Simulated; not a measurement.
# CuN, PBE +U with spin-orbit coupling: a self-consistent calculation at fixed positions

Program: an electronic-structure code (development build), plane waves with its own PAW datasets. The cell is a known structure type with other elements put in, at an estimated volume. It was generated, and needn't be a real material.

## Input

Lengths are in Å, energies in eV and positions fractional. Keys for the starting density, mixing and convergence are left out.

```yaml
crystal:
  lattice:
    - [0.0, 2.114036, 2.114036]
    - [2.114036, 0.0, 2.114036]
    - [2.114036, 2.114036, 0.0]
  atoms:
    - { symbol: Cu, position: [0.0, 0.0, 0.0], spin: 1, spin_axis: [-0.24269, -0.73893, -0.62856] }
    - { symbol: "N", position: [0.5, 0.5, 0.5] }
kpoints:
  mp_grid: { grid: [7, 7, 7], shift: [0.0, 0.0, 0.0] }
magnetization:
  noncollinear: true
  spin_orbit: true
scf:
  occupations: { method: methfessel_paxton, width: 0.0341 }
hamiltonian:
  pseudopotentials: { kind: paw_fr }
  xc: pbe
  hubbard:
    projectors: all-electron-ortho-atomic
    sites: [{ species: Cu, l: d, u_eff: 6.26 }]
basis:
  ecutwfc: 420
```

## Result

- Free energy: -7005.8906 eV per cell, -3502.9453 eV per atom (its zero depends on the PAW datasets)
- Energy extrapolated to zero smearing: -7005.8905 eV per cell
- Valence electrons: 24
- k-points at the start of the run: 172
- Spin: spinor wavefunctions
- Total spin moment of the cell: about (0.0, -0.1, -0.1) μB

Electrons near each atom are the smooth valence density's integral over a sphere (radii in Å: Cu 1.40, N 1.02). The spheres may overlap, only waves up to 11 Å⁻¹ are summed, and the values aren't ionic charges. The spin moments are the program's own, under a smooth weight round each atom that overlaps its neighbours', so an atom can show some of a neighbour's spin and they needn't add up to the total.

| Atom | Electrons | Spin moment (x, y, z), μB |
|---|---|---|
| Cu 1 | 18.90 | -0.01, -0.03, -0.02 |
| N 2 | 4.64 | -0.02, -0.05, -0.05 |

Eigenvalues of the Hubbard occupation matrices (spin and orbital together):

- Cu 1 3d: 0.88 0.88 0.89 0.89 0.99 0.99 0.99 1.00 1.00 1.00

Long-wave Fourier components of the smooth valence density, as its integral over the cell times exp(-iG·r), in electrons:

| h k l | d, Å | Re | Im |
|---|---|---|---|
| 0 0 1 | 2.441 | 10.4 | 0.00 |
| 0 1 0 | 2.441 | 10.4 | 0.00 |
| 1 0 0 | 2.441 | 10.4 | 0.00 |
| 1 1 1 | 2.441 | 10.4 | 0.00 |
| 0 1 1 | 2.114 | 14.1 | 0.00 |
| 1 0 1 | 2.114 | 14.1 | 0.00 |
| 1 1 0 | 2.114 | 14.1 | 0.00 |
| 1 1 2 | 1.495 | 9.58 | 0.00 |
| 1 2 1 | 1.495 | 9.58 | 0.00 |
| 1 -1 0 | 1.495 | 9.58 | 0.00 |
| 2 1 1 | 1.495 | 9.58 | 0.00 |
| 0 1 -1 | 1.495 | 9.58 | 0.00 |
| 1 0 -1 | 1.495 | 9.58 | 0.00 |
| 0 1 2 | 1.275 | 6.34 | 0.00 |

This state isn't known to be the ground state.
